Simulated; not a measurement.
# Se4Nb2Na2, PBEsol +U with spin-orbit coupling: a self-consistent calculation at fixed positions

Program: an electronic-structure code (development build), plane waves with its own PAW datasets. The cell is strained, with displaced atoms. It was generated, and needn't be a real material.

## Input

Lengths are in Å, energies in eV and positions fractional. Keys for the starting density, mixing and convergence are left out.

```yaml
crystal:
  lattice:
    - [1.736227, 3.003578, 0.028124]
    - [-1.676369, 2.969019, 0.013692]
    - [0.063802, 0.106725, 15.494158]
  atoms:
    - { symbol: Se, position: [0.348486, 0.295972, 0.145397] }
    - { symbol: Se, position: [0.688347, 0.694051, 0.631614] }
    - { symbol: Se, position: [0.350386, 0.300719, 0.356591] }
    - { symbol: Se, position: [0.713399, 0.700713, 0.85399] }
    - { symbol: Nb, position: [0.973856, 0.99422, 0.241258], spin: 1, spin_axis: [0.00412, 0.00689, 0.99997] }
    - { symbol: Nb, position: [0.025946, 0.02362, 0.745238], spin: 1, spin_axis: [0.00412, 0.00689, 0.99997] }
    - { symbol: Na, position: [0.049171, 0.989269, 0.004793] }
    - { symbol: Na, position: [0.948074, 0.012775, 0.493992] }
kpoints:
  mp_grid: { grid: [6, 6, 2], shift: [0.0, 0.0, 0.0] }
magnetization:
  noncollinear: true
  spin_orbit: true
scf:
  occupations: { method: fermi_dirac }
hamiltonian:
  pseudopotentials: { kind: paw_fr }
  xc: pbesol
  hubbard:
    projectors: all-electron-ortho-atomic
    sites: [{ species: Nb, l: d, u_eff: 3.06 }]
basis:
  ecutwfc: 420
```

## Result

- Free energy: -33642.4198 eV per cell, -4205.3025 eV per atom (its zero depends on the PAW datasets)
- Energy extrapolated to zero smearing: -33642.4105 eV per cell
- Valence electrons: 108
- k-points at the start of the run: 72
- Spin: spinor wavefunctions, with every site's spin moment under 0.01 μB

Electrons near each atom are the smooth valence density's integral over a sphere (radii in Å: Se 1.40, Nb 1.40, Na 1.40). The spheres may overlap, only waves up to 11 Å⁻¹ are summed, and the values aren't ionic charges.

| Atom | Electrons |
|---|---|
| Se 1 | 15.43 |
| Se 2 | 15.19 |
| Se 3 | 15.17 |
| Se 4 | 15.22 |
| Nb 5 | 11.55 |
| Nb 6 | 11.39 |
| Na 7 | 8.29 |
| Na 8 | 8.37 |

Eigenvalues of the Hubbard occupation matrices (spin and orbital together):

- Nb 5 4d: 0.35 0.35 0.39 0.39 0.42 0.42 0.49 0.49 0.56 0.56
- Nb 6 4d: 0.35 0.35 0.36 0.36 0.41 0.41 0.47 0.47 0.55 0.55

Long-wave Fourier components of the smooth valence density, as its integral over the cell times exp(-iG·r), in electrons:

| h k l | d, Å | Re | Im |
|---|---|---|---|
| 0 0 1 | 15.493 | -0.94 | -1.30 |
| 0 0 2 | 7.746 | -18.8 | -2.21 |
| 0 0 3 | 5.164 | -2.83 | 0.81 |
| 0 0 4 | 3.873 | -14.3 | -0.61 |
| 0 0 5 | 3.099 | 6.30 | -0.56 |
| 1 0 0 | 2.988 | 6.58 | 3.12 |
| 1 1 0 | 2.986 | -4.51 | 3.85 |
| 1 0 1 | 2.942 | -25.6 | 0.16 |
| 1 1 1 | 2.939 | 26.4 | -5.41 |
| 0 1 0 | 2.937 | 12.9 | -1.02 |
| 1 0 -1 | 2.927 | 28.7 | -8.92 |
| 1 1 -1 | 2.924 | -26.7 | 1.91 |
| 0 1 -1 | 2.886 | 31.0 | 1.23 |
| 0 1 1 | 2.886 | -29.2 | -0.37 |

This state isn't known to be the ground state.
